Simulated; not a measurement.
# Si2ScPt2, PBE: a self-consistent calculation at fixed positions

Program: an electronic-structure code (development build), plane waves with its own PAW datasets. The cell is a known structure type with other elements put in, then strained and with its atoms displaced. It was generated, and needn't be a real material.

## Input

Lengths are in Å, energies in eV and positions fractional. Keys for the starting density, mixing and convergence are left out.

```yaml
crystal:
  lattice:
    - [0.03898, 3.933047, 0.004943]
    - [3.950395, 0.03898, 0.204839]
    - [1.746124, 1.980016, -4.936686]
  atoms:
    - { symbol: Si, position: [0.391284, 0.380617, 0.26495] }
    - { symbol: Si, position: [0.64402, 0.622082, 0.734777] }
    - { symbol: Sc, position: [0.98434, 0.984199, 0.985153] }
    - { symbol: Pt, position: [0.746325, 0.212848, 0.506744] }
    - { symbol: Pt, position: [0.227296, 0.762983, 0.476337] }
kpoints:
  mp_grid: { grid: [5, 5, 4], shift: [0.0, 0.5, 0.5] }
magnetization:
  spin_polarized: false
scf:
  occupations: { method: fermi_dirac }
  lower_state_search: "off"
hamiltonian:
  pseudopotentials: { kind: paw }
  xc: pbe
basis:
  ecutwfc: 420
```

## Result

- Free energy: -28455.9350 eV per cell, -5691.1870 eV per atom (its zero depends on the PAW datasets)
- Energy extrapolated to zero smearing: -28455.8903 eV per cell
- Valence electrons: 55
- k-points at the start of the run: 50
- Spin: not polarised

Electrons near each atom are the smooth valence density's integral over a sphere (radii in Å: Si 1.40, Sc 1.40, Pt 1.40). The spheres may overlap, only waves up to 11 Å⁻¹ are summed, and the values aren't ionic charges.

| Atom | Electrons |
|---|---|
| Si 1 | 4.47 |
| Si 2 | 4.29 |
| Sc 3 | 9.45 |
| Pt 4 | 17.64 |
| Pt 5 | 17.69 |

Long-wave Fourier components of the smooth valence density, as its integral over the cell times exp(-iG·r), in electrons:

| h k l | d, Å | Re | Im |
|---|---|---|---|
| 0 0 1 | 5.022 | -21.3 | -0.76 |
| 0 1 0 | 3.796 | 8.87 | 1.09 |
| 1 0 0 | 3.663 | 6.41 | 1.13 |
| 1 0 1 | 3.661 | 1.08 | 1.12 |
| 0 1 1 | 3.544 | 3.53 | 1.20 |
| 1 1 1 | 2.809 | -12.5 | -2.88 |
| 1 -1 0 | 2.755 | -12.1 | -0.33 |
| 0 1 -1 | 2.687 | 2.05 | -0.10 |
| 1 0 -1 | 2.550 | 7.03 | -0.07 |
| 1 0 2 | 2.548 | 10.6 | 2.25 |
| 1 1 0 | 2.531 | 23.1 | 3.96 |
| 0 0 2 | 2.511 | 21.5 | 2.87 |
| 1 -1 1 | 2.490 | 22.0 | 1.53 |
| 0 1 2 | 2.432 | 5.08 | 1.31 |

This state isn't known to be the ground state.
